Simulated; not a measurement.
# Li2Ti2S4, r2SCAN +U: a self-consistent calculation at fixed positions

Program: an electronic-structure code (development build), plane waves with its own PAW datasets. The cell is a known structure type with other elements put in, at an estimated volume. It was generated, and needn't be a real material.

## Input

Lengths are in Å, energies in eV and positions fractional. Keys for the starting density, mixing and convergence are left out.

```yaml
crystal:
  lattice:
    - [1.69789613, 2.94084897, 0.0]
    - [5.0936884, -2.94084897, 0.0]
    - [-1.69789613, 0.98028299, 6.16401139]
  atoms:
    - { symbol: Li, position: [0.0, 0.5, 0.5] }
    - { symbol: Li, position: [0.5, 0.0, 0.5] }
    - { symbol: Ti, position: [0.0, 0.0, 0.0] }
    - { symbol: Ti, position: [0.5, 0.5, 0.0] }
    - { symbol: S, position: [0.0, 0.2667, 0.8001] }
    - { symbol: S, position: [0.5, 0.7667, 0.8001] }
    - { symbol: S, position: [0.0, 0.7333, 0.1999] }
    - { symbol: S, position: [0.5, 0.2333, 0.1999] }
kpoints:
  mp_grid: { grid: [5, 3, 3], shift: [0.0, 0.0, 0.5] }
magnetization:
  spin_polarized: true
scf:
  occupations: { method: fermi_dirac }
hamiltonian:
  pseudopotentials: { kind: paw }
  xc: r2scan
  hubbard: { projectors: atomic, sites: [{ species: Ti, l: d, u_eff: 6.02 }] }
basis:
  ecutwfc: 500
```

## Result

- Free energy: -9041.6777 eV per cell, -1130.2097 eV per atom (its zero depends on the PAW datasets)
- Energy extrapolated to zero smearing: -9041.6777 eV per cell
- Valence electrons: 54
- k-points at the start of the run: 23 (the crystal's symmetry wasn't imposed)
- Spin: collinear
- Total spin moment of the cell: about 2.0 μB

Electrons near each atom are the smooth valence density's integral over a sphere (radii in Å: Li 1.40, Ti 1.40, S 1.32). The spheres may overlap, only waves up to 11 Å⁻¹ are summed, and the values aren't ionic charges. The spin moments are the program's own, from other spheres that don't overlap.

| Atom | Electrons | Spin moment, μB |
|---|---|---|
| Li 1 | 2.55 | 0.00 |
| Li 2 | 2.55 | 0.00 |
| Ti 3 | 11.56 | 0.80 |
| Ti 4 | 11.56 | 0.80 |
| S 5 | 5.73 | -0.02 |
| S 6 | 5.73 | -0.02 |
| S 7 | 5.73 | -0.02 |
| S 8 | 5.73 | -0.02 |

Long-wave Fourier components of the smooth valence density, as the integral over the cell of the density times exp(-iG·r), in electrons:

| h k l | d, Å | Re | Im |
|---|---|---|---|
| 0 0 1 | 6.164 | 21.9 | 0.00 |
| 0 0 2 | 3.082 | 9.47 | 0.00 |
| 1 0 1 | 2.974 | -0.08 | 0.00 |
| 1 0 -1 | 2.974 | 0.08 | 0.00 |
| 1 -1 0 | 2.904 | 9.58 | 0.00 |
| 0 2 -1 | 2.904 | 9.53 | 0.00 |
| 1 1 0 | 2.904 | 9.58 | 0.00 |
| 1 -1 1 | 2.803 | 7.90 | 0.00 |
| 0 2 0 | 2.803 | 7.83 | 0.00 |
| 1 1 -1 | 2.803 | 7.91 | 0.00 |
| 1 -1 -1 | 2.481 | 22.3 | 0.00 |
| 0 2 -2 | 2.481 | 22.3 | 0.00 |
| 1 1 1 | 2.481 | 22.3 | 0.00 |
| 1 -1 2 | 2.302 | 5.36 | 0.00 |

This state isn't known to be the ground state.
